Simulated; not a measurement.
# Ge2PrYb2, PBE: a self-consistent calculation at fixed positions

Program: an electronic-structure code (development build), plane waves with its own PAW datasets. The cell is a known structure type with other elements put in, at an estimated volume. It was generated, and needn't be a real material.

## Input

Lengths are in Å, energies in eV and positions fractional. Keys for the starting density, mixing and convergence are left out.

```yaml
crystal:
  lattice:
    - [0.0, 4.415919, 0.0]
    - [4.415919, 0.0, 0.0]
    - [2.20796, 2.20796, -5.5585]
  atoms:
    - { symbol: Ge, position: [0.372, 0.372, 0.256] }
    - { symbol: Ge, position: [0.628, 0.628, 0.744] }
    - { symbol: Pr, position: [0.0, 0.0, 0.0] }
    - { symbol: Yb, position: [0.75, 0.25, 0.5] }
    - { symbol: Yb, position: [0.25, 0.75, 0.5] }
kpoints:
  mp_grid: { grid: [5, 5, 3], shift: [0.0, 0.0, 0.0] }
magnetization:
  spin_polarized: false
scf:
  occupations: { method: gaussian, width: 0.0476 }
  lower_state_search: "off"
hamiltonian:
  pseudopotentials: { kind: paw }
  xc: pbe
basis:
  ecutwfc: 420
```

## Result

- Free energy: -43113.7665 eV per cell, -8622.7533 eV per atom (its zero depends on the PAW datasets)
- Energy extrapolated to zero smearing: -43113.7509 eV per cell
- Valence electrons: 89
- k-points at the start of the run: 24
- Spin: not polarised

Electrons near each atom are the smooth valence density's integral over a sphere (radii in Å: Ge 1.40, Pr 1.40, Yb 1.40). The spheres may overlap, only waves up to 11 Å⁻¹ are summed, and the values aren't ionic charges.

| Atom | Electrons |
|---|---|
| Ge 1 | 13.26 |
| Ge 2 | 13.26 |
| Pr 3 | 10.34 |
| Yb 4 | 22.53 |
| Yb 5 | 22.53 |

Long-wave Fourier components of the smooth valence density, as its integral over the cell times exp(-iG·r), in electrons:

| h k l | d, Å | Re | Im |
|---|---|---|---|
| 0 0 1 | 5.559 | -33.3 | 0.00 |
| 0 1 0 | 4.104 | -7.75 | 0.00 |
| 0 1 1 | 4.104 | -7.75 | 0.00 |
| 1 0 0 | 4.104 | -7.75 | 0.00 |
| 1 0 1 | 4.104 | -7.75 | 0.00 |
| 1 1 1 | 3.123 | -7.87 | 0.00 |
| 1 -1 0 | 3.123 | -7.88 | 0.00 |
| 0 1 -1 | 2.839 | 19.2 | 0.00 |
| 1 0 -1 | 2.839 | 19.2 | 0.00 |
| 0 1 2 | 2.839 | 19.2 | 0.00 |
| 1 0 2 | 2.839 | 19.2 | 0.00 |
| 0 0 2 | 2.779 | 17.6 | 0.00 |
| 1 1 0 | 2.722 | 34.9 | 0.00 |
| 1 1 2 | 2.722 | 34.9 | 0.00 |

This state isn't known to be the ground state.
